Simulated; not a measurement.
# C4O8Cs4, LDA: a self-consistent calculation at fixed positions

Program: an electronic-structure code (development build), plane waves with its own PAW datasets. The cell is a known structure type with other elements put in, at an estimated volume. It was generated, and needn't be a real material.

## Input

Lengths are in Å, energies in eV and positions fractional. Keys for the starting density, mixing and convergence are left out.

```yaml
crystal:
  lattice:
    - [11.545338, 0.0, 0.0]
    - [0.0, 6.438272, 0.0]
    - [0.0, 0.0, 3.704685]
  atoms:
    - { symbol: C, position: [0.44022, 0.0632, 0.0] }
    - { symbol: C, position: [0.55978, 0.9368, 0.0] }
    - { symbol: C, position: [0.94022, 0.4368, 0.0] }
    - { symbol: C, position: [0.05978, 0.5632, 0.0] }
    - { symbol: O, position: [0.45168, 0.2584, 0.0] }
    - { symbol: O, position: [0.54832, 0.7416, 0.0] }
    - { symbol: O, position: [0.95168, 0.2416, 0.0] }
    - { symbol: O, position: [0.04832, 0.7584, 0.0] }
    - { symbol: O, position: [0.34863, 0.97059, 0.0] }
    - { symbol: O, position: [0.65137, 0.02941, 0.0] }
    - { symbol: O, position: [0.84863, 0.52941, 0.0] }
    - { symbol: O, position: [0.15137, 0.47059, 0.0] }
    - { symbol: Cs, position: [0.3472, 0.59303, 0.5] }
    - { symbol: Cs, position: [0.6528, 0.40697, 0.5] }
    - { symbol: Cs, position: [0.8472, 0.90697, 0.5] }
    - { symbol: Cs, position: [0.1528, 0.09303, 0.5] }
kpoints:
  mp_grid: { grid: [2, 3, 5], shift: [0.5, 0.0, 0.0] }
magnetization:
  spin_polarized: false
scf:
  occupations: { method: fermi_dirac, width: 0.0166 }
  lower_state_search: "off"
hamiltonian:
  pseudopotentials: { kind: paw }
  xc: lda
basis:
  ecutwfc: 420
```

## Result

- Free energy: -27438.5094 eV per cell, -1714.9068 eV per atom (its zero depends on the PAW datasets)
- Energy extrapolated to zero smearing: -27438.5094 eV per cell
- Valence electrons: 100
- k-points at the start of the run: 6
- Spin: not polarised

Electrons near each atom are the smooth valence density's integral over a sphere (radii in Å: C 1.06, O 0.95, Cs 1.40). The spheres may overlap, only waves up to 11 Å⁻¹ are summed, and the values aren't ionic charges.

| Atom | Electrons |
|---|---|
| C 1 | 5.73 |
| C 2 | 5.73 |
| C 3 | 5.73 |
| C 4 | 5.73 |
| O 5 | 5.92 |
| O 6 | 5.92 |
| O 7 | 5.92 |
| O 8 | 5.92 |
| O 9 | 6.00 |
| O 10 | 6.00 |
| O 11 | 6.00 |
| O 12 | 6.00 |
| Cs 13 | 6.70 |
| Cs 14 | 6.70 |
| Cs 15 | 6.70 |
| Cs 16 | 6.70 |

Long-wave Fourier components of the smooth valence density, as the integral over the cell of the density times exp(-iG·r), in electrons:

| h k l | d, Å | Re | Im |
|---|---|---|---|
| 2 0 0 | 5.773 | 11.9 | 0.00 |
| 1 1 0 | 5.623 | -10.5 | 0.00 |
| 1 -1 0 | 5.623 | -10.5 | 0.00 |
| 2 1 0 | 4.298 | 0.66 | 0.00 |
| 2 -1 0 | 4.298 | -0.66 | 0.00 |
| 0 0 1 | 3.705 | 33.7 | 0.00 |
| 3 1 0 | 3.303 | 3.20 | 0.00 |
| 3 -1 0 | 3.303 | 3.20 | 0.00 |
| 0 2 0 | 3.219 | 10.3 | 0.00 |
| 2 0 1 | 3.118 | 20.0 | 0.00 |
| 2 0 -1 | 3.118 | 20.0 | 0.00 |
| 1 2 0 | 3.101 | -5.78 | 0.00 |
| 1 -2 0 | 3.101 | 5.78 | 0.00 |
| 1 1 1 | 3.094 | -23.1 | 0.00 |

This state isn't known to be the ground state.
